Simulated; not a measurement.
# S4SiHgTi2, r2SCAN: a self-consistent calculation at fixed positions

Program: an electronic-structure code (development build), plane waves with its own PAW datasets. The cell is a known structure type with other elements put in, at an estimated volume. It was generated, and needn't be a real material.

## Input

Lengths are in Å, energies in eV and positions fractional. Keys for the starting density, mixing and convergence are left out.

```yaml
crystal:
  lattice:
    - [0.0, 5.4406541, 0.0]
    - [5.4406541, 0.0, 0.0]
    - [2.72032755, 2.72032755, -5.22634147]
  atoms:
    - { symbol: S, position: [0.4, 0.4, 0.7358] }
    - { symbol: S, position: [0.6, 0.1358, 0.2642] }
    - { symbol: S, position: [0.8642, 0.8642, 0.7358] }
    - { symbol: S, position: [0.1358, 0.6, 0.2642] }
    - { symbol: Si, position: [0.5, 0.5, 0.0] }
    - { symbol: Hg, position: [0.0, 0.0, 0.0] }
    - { symbol: Ti, position: [0.75, 0.25, 0.5], spin: 1.0 }
    - { symbol: Ti, position: [0.25, 0.75, 0.5], spin: 1.0 }
kpoints:
  mp_grid: { grid: [4, 4, 4], shift: [0.0, 0.0, 0.0] }
magnetization:
  spin_polarized: true
scf:
  occupations: { method: tetrahedron }
hamiltonian:
  pseudopotentials: { kind: paw }
  xc: r2scan
basis:
  ecutwfc: 500
```

## Result

- Free energy: -23101.9339 eV per cell, -2887.7417 eV per atom (its zero depends on the PAW datasets)
- Valence electrons: 72
- k-points at the start of the run: 13
- Spin: collinear
- Total spin moment of the cell: about 2.7 μB

Electrons near each atom are the smooth valence density's integral over a sphere (radii in Å: S 1.32, Si 1.40, Hg 1.40, Ti 1.40). The spheres may overlap, only waves up to 11 Å⁻¹ are summed, and the values aren't ionic charges. The spin moments are the program's own, from other spheres that don't overlap.

| Atom | Electrons | Spin moment, μB |
|---|---|---|
| S 1 | 5.68 | -0.02 |
| S 2 | 5.68 | -0.02 |
| S 3 | 5.68 | -0.02 |
| S 4 | 5.68 | -0.02 |
| Si 5 | 3.60 | 0.03 |
| Hg 6 | 18.77 | 0.01 |
| Ti 7 | 11.33 | 0.89 |
| Ti 8 | 11.33 | 0.89 |

Long-wave Fourier components of the smooth valence density, as its integral over the cell times exp(-iG·r), in electrons:

| h k l | d, Å | Re | Im |
|---|---|---|---|
| 0 0 1 | 5.226 | -2.16 | 0.00 |
| 0 1 0 | 4.826 | 12.7 | 0.00 |
| 0 1 1 | 4.826 | 12.7 | 0.00 |
| 1 0 0 | 4.826 | 12.7 | 0.00 |
| 1 0 1 | 4.826 | 12.7 | 0.00 |
| 1 1 1 | 3.847 | -0.59 | 0.00 |
| 1 -1 0 | 3.847 | -0.59 | 0.00 |
| 1 1 0 | 3.098 | 28.9 | 11.0 |
| 1 -1 1 | 3.098 | 28.9 | 11.0 |
| 1 -1 -1 | 3.098 | 28.9 | -11.0 |
| 1 1 2 | 3.098 | 28.9 | -11.0 |
| 0 1 2 | 2.934 | 12.3 | 0.00 |
| 0 1 -1 | 2.934 | 12.3 | 0.00 |
| 1 0 2 | 2.934 | 12.3 | 0.00 |

This state isn't known to be the ground state.
